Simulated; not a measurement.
# In2Ge4Pr4, PBE: a self-consistent calculation at fixed positions

Program: an electronic-structure code (development build), plane waves with its own PAW datasets. The cell matches entry 1536960 of the Crystallography Open Database, at 0.987 times its volume per atom.

## Input

Lengths are in Å, energies in eV and positions fractional. Keys for the starting density, mixing and convergence are left out.

```yaml
crystal:
  lattice:
    - [7.498786, 0.0, 0.0]
    - [0.0, 7.498786, 0.0]
    - [0.0, 0.0, 4.327732]
  atoms:
    - { symbol: In, position: [0.0, 0.0, 0.0] }
    - { symbol: In, position: [0.5, 0.5, 0.0] }
    - { symbol: Ge, position: [0.38147, 0.88147, 0.0] }
    - { symbol: Ge, position: [0.11853, 0.38147, 0.0] }
    - { symbol: Ge, position: [0.61853, 0.11853, 0.0] }
    - { symbol: Ge, position: [0.88147, 0.61853, 0.0] }
    - { symbol: Pr, position: [0.17917, 0.67917, 0.5] }
    - { symbol: Pr, position: [0.32083, 0.17917, 0.5] }
    - { symbol: Pr, position: [0.82083, 0.32083, 0.5] }
    - { symbol: Pr, position: [0.67917, 0.82083, 0.5] }
kpoints:
  mp_grid: { grid: [3, 3, 4], shift: [0.0, 0.0, 0.5] }
magnetization:
  spin_polarized: false
scf:
  occupations: { method: fermi_dirac }
  lower_state_search: "off"
hamiltonian:
  pseudopotentials: { kind: paw }
  xc: pbe
basis:
  ecutwfc: 420
```

## Result

- Free energy: -56118.9046 eV per cell, -5611.8905 eV per atom (its zero depends on the PAW datasets)
- Energy extrapolated to zero smearing: -56118.0226 eV per cell
- Valence electrons: 134
- k-points at the start of the run: 6
- Spin: not polarised

Electrons near each atom are the smooth valence density's integral over a sphere (radii in Å: In 1.40, Ge 1.40, Pr 1.40). The spheres may overlap, only waves up to 11 Å⁻¹ are summed, and the values aren't ionic charges.

| Atom | Electrons |
|---|---|
| In 1 | 11.46 |
| In 2 | 11.46 |
| Ge 3 | 13.05 |
| Ge 4 | 13.05 |
| Ge 5 | 13.05 |
| Ge 6 | 13.05 |
| Pr 7 | 10.45 |
| Pr 8 | 10.45 |
| Pr 9 | 10.45 |
| Pr 10 | 10.45 |

Long-wave Fourier components of the smooth valence density, as its integral over the cell times exp(-iG·r), in electrons:

| h k l | d, Å | Re | Im |
|---|---|---|---|
| 1 1 0 | 5.302 | -12.3 | 0.00 |
| 1 -1 0 | 5.302 | -12.3 | 0.00 |
| 0 0 1 | 4.328 | 32.0 | 0.00 |
| 0 2 0 | 3.749 | 3.07 | 0.00 |
| 2 0 0 | 3.749 | 3.07 | 0.00 |
| 1 2 0 | 3.354 | 9.87 | 0.00 |
| 1 -2 0 | 3.354 | -9.87 | 0.00 |
| 2 1 0 | 3.354 | -9.87 | 0.00 |
| 2 -1 0 | 3.354 | 9.87 | 0.00 |
| 1 1 1 | 3.353 | -0.90 | 0.00 |
| 1 1 -1 | 3.353 | -0.90 | 0.00 |
| 1 -1 1 | 3.353 | -0.90 | 0.00 |
| 1 -1 -1 | 3.353 | -0.90 | 0.00 |
| 0 2 1 | 2.834 | 30.1 | 0.00 |

This state isn't known to be the ground state.
